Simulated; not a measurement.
# P4Ni4Ce4, r2SCAN: a self-consistent calculation at fixed positions

Program: an electronic-structure code (development build), plane waves with its own PAW datasets. The cell is a known structure type with other elements put in, at an estimated volume. It was generated, and needn't be a real material.

## Input

Lengths are in Å, energies in eV and positions fractional. Keys for the starting density, mixing and convergence are left out.

```yaml
crystal:
  lattice:
    - [7.180999, 0.0, 0.0]
    - [0.0, 4.269122, 0.0]
    - [0.0, 0.0, 7.172081]
  atoms:
    - { symbol: P, position: [0.803, 0.25, 0.5955] }
    - { symbol: P, position: [0.697, 0.75, 0.0955] }
    - { symbol: P, position: [0.303, 0.25, 0.9045] }
    - { symbol: P, position: [0.197, 0.75, 0.4045] }
    - { symbol: Ni, position: [0.202, 0.25, 0.581] }
    - { symbol: Ni, position: [0.298, 0.75, 0.081] }
    - { symbol: Ni, position: [0.702, 0.25, 0.919] }
    - { symbol: Ni, position: [0.798, 0.75, 0.419] }
    - { symbol: Ce, position: [0.996, 0.25, 0.2084] }
    - { symbol: Ce, position: [0.504, 0.75, 0.7084] }
    - { symbol: Ce, position: [0.496, 0.25, 0.2916] }
    - { symbol: Ce, position: [0.004, 0.75, 0.7916] }
kpoints:
  mp_grid: { grid: [3, 4, 3], shift: [0.5, 0.5, 0.0] }
magnetization:
  spin_polarized: false
scf:
  occupations: { method: cold, width: 0.2469 }
  lower_state_search: standard
hamiltonian:
  pseudopotentials: { kind: paw }
  xc: r2scan
basis:
  ecutwfc: 500
```

## Result

- Free energy: -52789.0363 eV per cell, -4399.0864 eV per atom (its zero depends on the PAW datasets)
- Energy extrapolated to zero smearing: -52788.9321 eV per cell
- Valence electrons: 140
- k-points at the start of the run: 8
- Spin: not polarised

Electrons near each atom are the smooth valence density's integral over a sphere (radii in Å: P 1.39, Ni 1.38, Ce 1.40). The spheres may overlap, only waves up to 11 Å⁻¹ are summed, and the values aren't ionic charges.

| Atom | Electrons |
|---|---|
| P 1 | 4.68 |
| P 2 | 4.68 |
| P 3 | 4.68 |
| P 4 | 4.68 |
| Ni 5 | 17.74 |
| Ni 6 | 17.74 |
| Ni 7 | 17.74 |
| Ni 8 | 17.74 |
| Ce 9 | 9.35 |
| Ce 10 | 9.35 |
| Ce 11 | 9.35 |
| Ce 12 | 9.35 |

Long-wave Fourier components of the smooth valence density, as the integral over the cell of the density times exp(-iG·r), in electrons:

| h k l | d, Å | Re | Im |
|---|---|---|---|
| 1 0 1 | 5.075 | -12.1 | 0.00 |
| 1 0 -1 | 5.075 | -12.1 | 0.00 |
| 0 1 1 | 3.668 | 11.3 | 0.00 |
| 0 1 -1 | 3.668 | -11.3 | 0.00 |
| 2 0 0 | 3.591 | -32.7 | 0.00 |
| 0 0 2 | 3.586 | 14.0 | 0.00 |
| 1 1 1 | 3.267 | 40.9 | 0.00 |
| 1 1 -1 | 3.267 | 40.9 | 0.00 |
| 1 -1 1 | 3.267 | -40.9 | 0.00 |
| 1 -1 -1 | 3.267 | -40.9 | 0.00 |
| 2 0 1 | 3.211 | 13.6 | 0.00 |
| 2 0 -1 | 3.211 | -13.6 | 0.00 |
| 1 0 2 | 3.208 | -38.2 | 0.00 |
| 1 0 -2 | 3.208 | 38.2 | 0.00 |

This state isn't known to be the ground state. Spin polarisation was switched off, and a magnetic state may lie much lower.
